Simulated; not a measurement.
# O12Ti2Sr4Cu2, PBE +U: a self-consistent calculation at fixed positions

Program: an electronic-structure code (development build), plane waves with its own PAW datasets. The cell is a known structure type with other elements put in, at an estimated volume. It was generated, and needn't be a real material.

## Input

Lengths are in Å, energies in eV and positions fractional. Keys for the starting density, mixing and convergence are left out.

```yaml
crystal:
  lattice:
    - [0.0, 3.92369889, 3.92369889]
    - [7.84739778, 0.0, 7.84739778]
    - [3.92369889, 3.92369889, 0.0]
  atoms:
    - { symbol: O, position: [0.75, 0.125, 0.25] }
    - { symbol: O, position: [0.75, 0.625, 0.25] }
    - { symbol: O, position: [0.25, 0.375, 0.25] }
    - { symbol: O, position: [0.25, 0.875, 0.25] }
    - { symbol: O, position: [0.25, 0.375, 0.75] }
    - { symbol: O, position: [0.25, 0.875, 0.75] }
    - { symbol: O, position: [0.75, 0.125, 0.75] }
    - { symbol: O, position: [0.75, 0.625, 0.75] }
    - { symbol: O, position: [0.25, 0.125, 0.75] }
    - { symbol: O, position: [0.25, 0.625, 0.75] }
    - { symbol: O, position: [0.75, 0.375, 0.25] }
    - { symbol: O, position: [0.75, 0.875, 0.25] }
    - { symbol: Ti, position: [0.5, 0.25, 0.5], spin: 1.0 }
    - { symbol: Ti, position: [0.5, 0.75, 0.5], spin: 1.0 }
    - { symbol: Sr, position: [0.25, 0.125, 0.25] }
    - { symbol: Sr, position: [0.25, 0.625, 0.25] }
    - { symbol: Sr, position: [0.75, 0.375, 0.75] }
    - { symbol: Sr, position: [0.75, 0.875, 0.75] }
    - { symbol: Cu, position: [0.0, 0.0, 0.0], spin: 1.0 }
    - { symbol: Cu, position: [0.0, 0.5, 0.0], spin: 1.0 }
kpoints:
  mp_grid: { grid: [4, 2, 4], shift: [0.0, 0.0, 0.0] }
magnetization:
  spin_polarized: true
scf:
  occupations: { method: fermi_dirac, width: 0.0372 }
hamiltonian:
  pseudopotentials: { kind: paw }
  xc: pbe
  hubbard:
    projectors: all-electron-ortho-atomic
    sites:
      - { species: Cu, l: d, u_eff: 6.33 }
      - { species: Ti, l: d, u_eff: 6.63 }
basis:
  ecutwfc: 420
```

## Result

- Free energy: -39234.2314 eV per cell, -1961.7116 eV per atom (its zero depends on the PAW datasets)
- Energy extrapolated to zero smearing: -39234.1991 eV per cell
- Valence electrons: 174
- k-points at the start of the run: 20 (the crystal's symmetry wasn't imposed)
- Spin: collinear
- Total spin moment of the cell: about 0.0 μB

Electrons near each atom are the smooth valence density's integral over a sphere (radii in Å: O 0.95, Ti 1.40, Sr 1.40, Cu 1.40). The spheres may overlap, only waves up to 11 Å⁻¹ are summed, and the values aren't ionic charges. The spin moments are the program's own, from other spheres that don't overlap.

| Atom | Electrons | Spin moment, μB |
|---|---|---|
| O 1 | 5.66 | 0.15 |
| O 2 | 5.66 | -0.15 |
| O 3 | 5.66 | -0.15 |
| O 4 | 5.66 | 0.15 |
| O 5 | 5.66 | -0.15 |
| O 6 | 5.66 | 0.15 |
| O 7 | 5.66 | 0.15 |
| O 8 | 5.66 | -0.15 |
| O 9 | 5.66 | 0.15 |
| O 10 | 5.66 | -0.15 |
| O 11 | 5.66 | -0.15 |
| O 12 | 5.66 | 0.15 |
| Ti 13 | 11.81 | 0.00 |
| Ti 14 | 11.81 | 0.00 |
| Sr 15 | 8.04 | 0.00 |
| Sr 16 | 8.04 | 0.00 |
| Sr 17 | 8.04 | 0.00 |
| Sr 18 | 8.04 | 0.00 |
| Cu 19 | 19.43 | 0.86 |
| Cu 20 | 19.43 | -0.86 |

Long-wave Fourier components of the smooth valence density, as its integral over the cell times exp(-iG·r), in electrons:

| h k l | d, Å | Re | Im |
|---|---|---|---|
| 0 0 1 | 4.531 | 14.8 | 0.00 |
| 0 2 0 | 4.531 | 14.8 | 0.00 |
| 1 0 0 | 4.531 | 14.8 | 0.00 |
| 1 2 1 | 4.531 | 14.8 | 0.00 |
| 0 2 1 | 3.924 | 44.8 | 0.00 |
| 1 0 1 | 3.924 | 44.8 | 0.00 |
| 1 2 0 | 3.924 | 44.8 | 0.00 |
| 0 2 -1 | 2.775 | 40.6 | 0.00 |
| 1 0 -1 | 2.775 | 40.6 | 0.00 |
| 1 2 2 | 2.775 | 40.6 | 0.00 |
| 1 4 1 | 2.775 | 40.6 | 0.00 |
| 1 -2 0 | 2.775 | 40.6 | 0.00 |
| 2 2 1 | 2.775 | 40.6 | 0.00 |
| 0 2 2 | 2.366 | 14.0 | 0.00 |

This state isn't known to be the ground state.
